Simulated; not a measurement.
# GeKAu2Se4, a composed functional: a self-consistent calculation at fixed positions

Program: an electronic-structure code (development build), plane waves with its own PAW datasets. The cell is a known structure type with other elements put in, at an estimated volume. It was generated, and needn't be a real material.

## Input

Lengths are in Å, energies in eV and positions fractional. Keys for the starting density, mixing and convergence are left out.

```yaml
crystal:
  lattice:
    - [-3.555301, 3.658565, 4.157254]
    - [3.555301, -3.658565, 4.157254]
    - [3.555301, 3.658565, -4.157254]
  atoms:
    - { symbol: Ge, position: [0.5, 0.5, 0.0] }
    - { symbol: K, position: [0.0, 0.0, 0.0] }
    - { symbol: Au, position: [0.7092, 0.2092, 0.5] }
    - { symbol: Au, position: [0.2908, 0.7908, 0.5] }
    - { symbol: Se, position: [0.85125, 0.85325, 0.384] }
    - { symbol: Se, position: [0.46925, 0.46725, 0.616] }
    - { symbol: Se, position: [0.14875, 0.53275, 0.002] }
    - { symbol: Se, position: [0.53075, 0.14675, 0.998] }
kpoints:
  mp_grid: { grid: [4, 4, 4], shift: [0.0, 0.0, 0.0] }
magnetization:
  spin_polarized: false
scf:
  occupations: { method: gaussian, width: 0.0151 }
  lower_state_search: "off"
hamiltonian:
  pseudopotentials: { kind: paw }
  xc: { exchange: slater, correlation: pbe }
basis:
  ecutwfc: 420
```

## Result

- Free energy: -52581.2902 eV per cell, -6572.6613 eV per atom (its zero depends on the PAW datasets)
- Energy extrapolated to zero smearing: -52581.2896 eV per cell
- Valence electrons: 125
- k-points at the start of the run: 18
- Spin: not polarised

Electrons near each atom are the smooth valence density's integral over a sphere (radii in Å: Ge 1.40, K 1.40, Au 1.40, Se 1.40). The spheres may overlap, only waves up to 11 Å⁻¹ are summed, and the values aren't ionic charges.

| Atom | Electrons |
|---|---|
| Ge 1 | 13.15 |
| K 2 | 7.80 |
| Au 3 | 17.65 |
| Au 4 | 17.65 |
| Se 5 | 14.93 |
| Se 6 | 14.93 |
| Se 7 | 14.93 |
| Se 8 | 14.93 |

Long-wave Fourier components of the smooth valence density, as its integral over the cell times exp(-iG·r), in electrons:

| h k l | d, Å | Re | Im |
|---|---|---|---|
| 0 1 -1 | 5.493 | -24.0 | 0.00 |
| 1 0 0 | 5.493 | -24.0 | 0.00 |
| 1 0 -1 | 5.404 | -7.13 | 0.00 |
| 0 1 0 | 5.404 | -7.13 | 0.00 |
| 1 -1 0 | 5.099 | -5.78 | 0.00 |
| 0 0 1 | 5.099 | -5.78 | 0.00 |
| 1 1 -1 | 4.157 | -29.7 | 0.00 |
| 1 -1 1 | 3.659 | 7.79 | 0.00 |
| 1 -1 -1 | 3.555 | 6.69 | 0.00 |
| 0 2 -1 | 3.222 | 34.3 | -35.7 |
| 1 1 0 | 3.222 | 34.3 | 35.7 |
| 1 1 -2 | 3.222 | 34.3 | 35.7 |
| 2 0 -1 | 3.222 | 34.3 | -35.7 |
| 0 1 -2 | 3.030 | 7.36 | -23.4 |

This state isn't known to be the ground state.
